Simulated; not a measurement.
# InH, a composed functional: a self-consistent calculation at fixed positions

Program: an electronic-structure code (development build), plane waves with its own PAW datasets. The cell is a known structure type with other elements put in, then strained and with its atoms displaced. It was generated, and needn't be a real material.

## Input

Lengths are in Å, energies in eV and positions fractional. Keys for the starting density, mixing and convergence are left out.

```yaml
crystal:
  lattice:
    - [0.031903, 2.967256, 2.815446]
    - [2.982522, 0.06066, 2.786688]
    - [2.861305, 2.817281, 0.181877]
  atoms:
    - { symbol: In, position: [0.672321, 0.815324, 0.768745] }
    - { symbol: H, position: [0.053212, 0.011775, 0.985408] }
kpoints:
  mp_grid: { grid: [5, 6, 6], shift: [0.0, 0.0, 0.5] }
magnetization:
  spin_polarized: false
scf:
  occupations: { method: fermi_dirac }
  lower_state_search: "off"
hamiltonian:
  pseudopotentials: { kind: paw }
  xc: { exchange: r2scan, correlation: pbe }
basis:
  ecutwfc: 500
```

## Result

- Free energy: -5626.1969 eV per cell, -2813.0985 eV per atom (its zero depends on the PAW datasets)
- Energy extrapolated to zero smearing: -5626.1819 eV per cell
- Valence electrons: 14
- k-points at the start of the run: 90
- Spin: not polarised

Electrons near each atom are the smooth valence density's integral over a sphere (radii in Å: In 1.40, H 0.66). The spheres may overlap, only waves up to 11 Å⁻¹ are summed, and the values aren't ionic charges.

| Atom | Electrons |
|---|---|
| In 1 | 11.23 |
| H 2 | 0.57 |

Long-wave Fourier components of the smooth valence density, as its integral over the cell times exp(-iG·r), in electrons:

| h k l | d, Å | Re | Im |
|---|---|---|---|
| 1 1 1 | 3.369 | 0.39 | -8.51 |
| 1 0 0 | 3.312 | -3.02 | 6.94 |
| 0 1 0 | 3.262 | 3.97 | 7.35 |
| 0 0 1 | 3.082 | 1.65 | 7.72 |
| 0 1 1 | 2.901 | -5.63 | 3.71 |
| 1 0 1 | 2.854 | -6.05 | -2.76 |
| 1 1 0 | 2.701 | -6.24 | -0.79 |
| 1 -1 0 | 2.071 | 3.55 | 3.81 |
| 2 1 1 | 2.042 | 4.78 | 1.87 |
| 1 2 1 | 2.035 | 4.86 | -2.32 |
| 1 1 2 | 2.001 | 5.17 | -0.86 |
| 1 0 -1 | 1.924 | 4.05 | 2.42 |
| 0 1 -1 | 1.891 | 4.62 | -1.33 |
| 0 2 1 | 1.767 | -2.89 | -2.34 |

This state isn't known to be the ground state.
